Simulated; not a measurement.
# Au2TlNi2, PBE: a self-consistent calculation at fixed positions

Program: an electronic-structure code (development build), plane waves with its own PAW datasets. The cell is a known structure type with other elements put in, then strained and with its atoms displaced. It was generated, and needn't be a real material.

## Input

Lengths are in Å, energies in eV and positions fractional. Keys for the starting density, mixing and convergence are left out.

```yaml
crystal:
  lattice:
    - [0.050007, 3.670388, -0.028262]
    - [3.75841, 0.050007, -0.025708]
    - [1.948725, 1.909137, -6.36887]
  atoms:
    - { symbol: Au, position: [0.315356, 0.340958, 0.320529] }
    - { symbol: Au, position: [0.65016, 0.621595, 0.690146] }
    - { symbol: Tl, position: [0.013972, 0.000316, 0.012177] }
    - { symbol: Ni, position: [0.73751, 0.265575, 0.508933] }
    - { symbol: Ni, position: [0.238041, 0.762323, 0.508466] }
kpoints:
  mp_grid: { grid: [5, 5, 3], shift: [0.5, 0.5, 0.0] }
magnetization:
  spin_polarized: false
scf:
  occupations: { method: fermi_dirac }
  lower_state_search: "off"
hamiltonian:
  pseudopotentials: { kind: paw }
  xc: pbe
basis:
  ecutwfc: 420
```

## Result

- Free energy: -49415.3662 eV per cell, -9883.0732 eV per atom (its zero depends on the PAW datasets)
- Energy extrapolated to zero smearing: -49415.2707 eV per cell
- Valence electrons: 87
- k-points at the start of the run: 38
- Spin: not polarised

Electrons near each atom are the smooth valence density's integral over a sphere (radii in Å: Au 1.40, Tl 1.40, Ni 1.38). The spheres may overlap, only waves up to 11 Å⁻¹ are summed, and the values aren't ionic charges.

| Atom | Electrons |
|---|---|
| Au 1 | 18.49 |
| Au 2 | 18.60 |
| Tl 3 | 11.18 |
| Ni 4 | 19.12 |
| Ni 5 | 18.94 |

Long-wave Fourier components of the smooth valence density, as its integral over the cell times exp(-iG·r), in electrons:

| h k l | d, Å | Re | Im |
|---|---|---|---|
| 0 0 1 | 6.341 | -35.9 | 1.44 |
| 0 1 1 | 3.616 | -3.65 | -1.71 |
| 0 1 0 | 3.589 | -9.03 | -1.99 |
| 1 0 1 | 3.539 | -7.87 | -2.50 |
| 1 0 0 | 3.510 | -5.05 | -2.13 |
| 0 0 2 | 3.170 | 18.3 | -3.04 |
| 0 1 2 | 2.827 | 28.1 | 0.19 |
| 1 0 2 | 2.792 | 27.4 | -0.63 |
| 0 1 -1 | 2.789 | 27.3 | 3.61 |
| 1 0 -1 | 2.750 | 27.5 | 2.96 |
| 1 1 1 | 2.661 | 0.77 | 4.69 |
| 1 -1 0 | 2.591 | 0.80 | -4.82 |
| 1 1 2 | 2.472 | 21.2 | -5.58 |
| 1 1 0 | 2.436 | 23.0 | -2.24 |

This state isn't known to be the ground state.
